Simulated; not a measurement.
# Tm4S6K2, r2SCAN: a self-consistent calculation at fixed positions

Program: an electronic-structure code (development build), plane waves with its own PAW datasets. The cell is a known structure type with other elements put in, at an estimated volume. It was generated, and needn't be a real material.

## Input

Lengths are in Å, energies in eV and positions fractional. Keys for the starting density, mixing and convergence are left out.

```yaml
crystal:
  lattice:
    - [7.28276412, 0.0, 0.0]
    - [-3.64138206, 6.30706051, 0.0]
    - [-3.64138206, 2.10234986, 6.62825085]
  atoms:
    - { symbol: Tm, position: [0.0, 0.5, 0.5] }
    - { symbol: Tm, position: [0.5, 0.0, 0.5] }
    - { symbol: Tm, position: [0.0, 0.0, 0.5] }
    - { symbol: S, position: [0.7289, 0.2711, 0.6868] }
    - { symbol: S, position: [0.7289, 0.771, 0.6868] }
    - { symbol: S, position: [0.229, 0.2711, 0.6868] }
    - { symbol: S, position: [0.2711, 0.7289, 0.3132] }
    - { symbol: S, position: [0.771, 0.7289, 0.3132] }
    - { symbol: S, position: [0.2711, 0.229, 0.3132] }
    - { symbol: K, position: [0.7, 0.3, 0.1] }
    - { symbol: K, position: [0.3, 0.7, 0.9] }
    - { symbol: Tm, position: [0.5, 0.5, 0.5] }
kpoints:
  mp_grid: { grid: [3, 3, 3], shift: [0.0, 0.0, 0.5] }
magnetization:
  spin_polarized: false
scf:
  occupations: { method: fermi_dirac }
  lower_state_search: standard
hamiltonian:
  pseudopotentials: { kind: paw }
  xc: r2scan
basis:
  ecutwfc: 500
```

## Result

- Free energy: -60221.7898 eV per cell, -5018.4825 eV per atom (its zero depends on the PAW datasets)
- Energy extrapolated to zero smearing: -60221.2275 eV per cell
- Valence electrons: 146
- k-points at the start of the run: 6
- Spin: not polarised

Electrons near each atom are the smooth valence density's integral over a sphere (radii in Å: Tm 1.40, S 1.32, K 1.40). The spheres may overlap, only waves up to 11 Å⁻¹ are summed, and the values aren't ionic charges.

| Atom | Electrons |
|---|---|
| Tm 1 | 21.28 |
| Tm 2 | 21.28 |
| Tm 3 | 21.28 |
| S 4 | 5.62 |
| S 5 | 5.62 |
| S 6 | 5.62 |
| S 7 | 5.62 |
| S 8 | 5.62 |
| S 9 | 5.62 |
| K 10 | 7.80 |
| K 11 | 7.80 |
| Tm 12 | 21.49 |

Long-wave Fourier components of the smooth valence density, as its integral over the cell times exp(-iG·r), in electrons:

| h k l | d, Å | Re | Im |
|---|---|---|---|
| 0 0 1 | 6.628 | -83.0 | 0.00 |
| 1 0 0 | 6.012 | -5.82 | 0.00 |
| 1 -1 -1 | 6.012 | -5.82 | 0.00 |
| 0 1 0 | 6.012 | -5.82 | 0.00 |
| 1 0 -1 | 5.326 | -1.87 | 0.00 |
| 1 -1 0 | 5.326 | -1.87 | 0.00 |
| 0 1 1 | 5.326 | -1.87 | 0.00 |
| 1 0 1 | 3.904 | -3.01 | 0.00 |
| 1 -1 -2 | 3.904 | -3.01 | 0.00 |
| 0 1 -1 | 3.904 | -3.01 | 0.00 |
| 2 -1 -1 | 3.641 | 4.47 | 0.00 |
| 1 1 0 | 3.641 | 4.47 | 0.00 |
| 1 -2 -1 | 3.641 | 4.47 | 0.00 |
| 0 1 2 | 3.364 | -15.1 | 0.00 |

This state isn't known to be the ground state.
